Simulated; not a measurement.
# ThAs, r2SCAN: a self-consistent calculation at fixed positions

Program: an electronic-structure code (development build), plane waves with its own PAW datasets. The cell is a known structure type with other elements put in, at an estimated volume, with no exact symmetry. It was generated, and needn't be a real material.

## Input

Lengths are in Å, energies in eV and positions fractional. Keys for the starting density, mixing and convergence are left out.

```yaml
crystal:
  lattice:
    - [0.02362826, 3.12743087, 3.15828726]
    - [3.08618733, 0.02758184, 3.15433368]
    - [3.03745722, 3.07474819, 0.07631195]
  atoms:
    - { symbol: Th, position: [0.00703, 0.986752, 0.006906] }
    - { symbol: As, position: [0.499396, 0.502357, 0.506514] }
kpoints:
  mp_grid: { grid: [5, 5, 5], shift: [0.0, 0.0, 0.0] }
magnetization:
  spin_polarized: false
scf:
  occupations: { method: fermi_dirac }
  lower_state_search: "off"
hamiltonian:
  pseudopotentials: { kind: paw }
  xc: r2scan
basis:
  ecutwfc: 500
```

## Result

- Free energy: -18112.2573 eV per cell, -9056.1286 eV per atom (its zero depends on the PAW datasets)
- Energy extrapolated to zero smearing: -18112.2361 eV per cell
- Valence electrons: 27
- k-points at the start of the run: 63
- Spin: not polarised

Electrons near each atom are the smooth valence density's integral over a sphere (radii in Å: Th 1.40, As 1.40). The spheres may overlap, only waves up to 11 Å⁻¹ are summed, and the values aren't ionic charges.

| Atom | Electrons |
|---|---|
| Th 1 | 8.43 |
| As 2 | 14.27 |

Long-wave Fourier components of the smooth valence density, as its integral over the cell times exp(-iG·r), in electrons:

| h k l | d, Å | Re | Im |
|---|---|---|---|
| 1 1 1 | 3.610 | -6.12 | 0.57 |
| 1 0 0 | 3.574 | -6.15 | -0.27 |
| 0 1 0 | 3.569 | -6.17 | 0.60 |
| 0 0 1 | 3.494 | -6.18 | 0.24 |
| 1 1 0 | 3.117 | 14.4 | 0.04 |
| 1 0 1 | 3.086 | 14.2 | -0.73 |
| 0 1 1 | 3.049 | 14.0 | -0.41 |
| 2 1 1 | 2.222 | 9.57 | -0.46 |
| 1 2 1 | 2.206 | 9.44 | -0.40 |
| 1 -1 0 | 2.179 | 9.27 | -0.05 |
| 0 1 -1 | 2.165 | 9.20 | 0.39 |
| 1 1 2 | 2.160 | 9.13 | -0.79 |
| 1 0 -1 | 2.154 | 9.14 | 0.34 |
| 2 2 1 | 1.899 | -5.86 | 0.45 |

This state isn't known to be the ground state.
